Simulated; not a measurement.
# Ni4S8, a composed functional: a self-consistent calculation at fixed positions

Program: an electronic-structure code (development build), plane waves with its own PAW datasets. The cell is a known structure type with other elements put in, then strained and with its atoms displaced. It was generated, and needn't be a real material.

## Input

Lengths are in Å, energies in eV and positions fractional. Keys for the starting density, mixing and convergence are left out.

```yaml
crystal:
  lattice:
    - [5.678768, -0.073057, 0.011159]
    - [-0.073045, 5.712351, 0.014964]
    - [0.012155, 0.014953, 5.756861]
  atoms:
    - { symbol: Ni, position: [0.765029, 0.108541, 0.488895] }
    - { symbol: Ni, position: [0.245277, 0.587991, 0.500013] }
    - { symbol: Ni, position: [0.251754, 0.098853, 0.992182] }
    - { symbol: Ni, position: [0.756754, 0.609652, 0.998429] }
    - { symbol: S, position: [0.865977, 0.996961, 0.115417] }
    - { symbol: S, position: [0.138941, 0.490709, 0.895498] }
    - { symbol: S, position: [0.142379, 0.004169, 0.595116] }
    - { symbol: S, position: [0.864707, 0.490267, 0.395173] }
    - { symbol: S, position: [0.645537, 0.20831, 0.905409] }
    - { symbol: S, position: [0.351063, 0.71128, 0.110961] }
    - { symbol: S, position: [0.334689, 0.20799, 0.389238] }
    - { symbol: S, position: [0.640777, 0.703848, 0.600893] }
kpoints:
  mp_grid: { grid: [3, 3, 3], shift: [0.5, 0.0, 0.0] }
magnetization:
  spin_polarized: false
scf:
  occupations: { method: cold, width: 0.0181 }
  lower_state_search: "off"
hamiltonian:
  pseudopotentials: { kind: paw }
  xc: { exchange: { pbe: 0.13, rpw86: 0.87 }, correlation: pbe }
basis:
  ecutwfc: 420
```

## Result

- Free energy: -30771.7887 eV per cell, -2564.3157 eV per atom (its zero depends on the PAW datasets)
- Energy extrapolated to zero smearing: -30771.7885 eV per cell
- Valence electrons: 120
- k-points at the start of the run: 14
- Spin: not polarised

Electrons near each atom are the smooth valence density's integral over a sphere (radii in Å: Ni 1.38, S 1.32). The spheres may overlap, only waves up to 11 Å⁻¹ are summed, and the values aren't ionic charges.

| Atom | Electrons |
|---|---|
| Ni 1 | 17.67 |
| Ni 2 | 17.72 |
| Ni 3 | 17.71 |
| Ni 4 | 17.61 |
| S 5 | 5.45 |
| S 6 | 5.43 |
| S 7 | 5.61 |
| S 8 | 5.45 |
| S 9 | 5.39 |
| S 10 | 5.40 |
| S 11 | 5.60 |
| S 12 | 5.38 |

Long-wave Fourier components of the smooth valence density, as its integral over the cell times exp(-iG·r), in electrons:

| h k l | d, Å | Re | Im |
|---|---|---|---|
| 0 0 1 | 5.757 | -0.24 | -1.27 |
| 0 1 0 | 5.711 | -0.57 | -1.46 |
| 1 0 0 | 5.677 | 3.72 | -0.77 |
| 1 -1 0 | 4.079 | 1.41 | 1.20 |
| 0 1 1 | 4.065 | 1.38 | 1.40 |
| 1 0 1 | 4.051 | -0.52 | -0.11 |
| 0 1 -1 | 4.044 | 2.02 | 3.07 |
| 1 0 -1 | 4.034 | -2.99 | 0.93 |
| 1 1 0 | 3.976 | -1.02 | -0.49 |
| 1 -1 -1 | 3.329 | 23.5 | -39.1 |
| 1 -1 1 | 3.327 | 26.6 | -37.2 |
| 1 1 1 | 3.281 | -26.6 | -36.2 |
| 1 1 -1 | 3.261 | -29.3 | -33.2 |
| 0 0 2 | 2.878 | 57.9 | 3.40 |

This state isn't known to be the ground state.
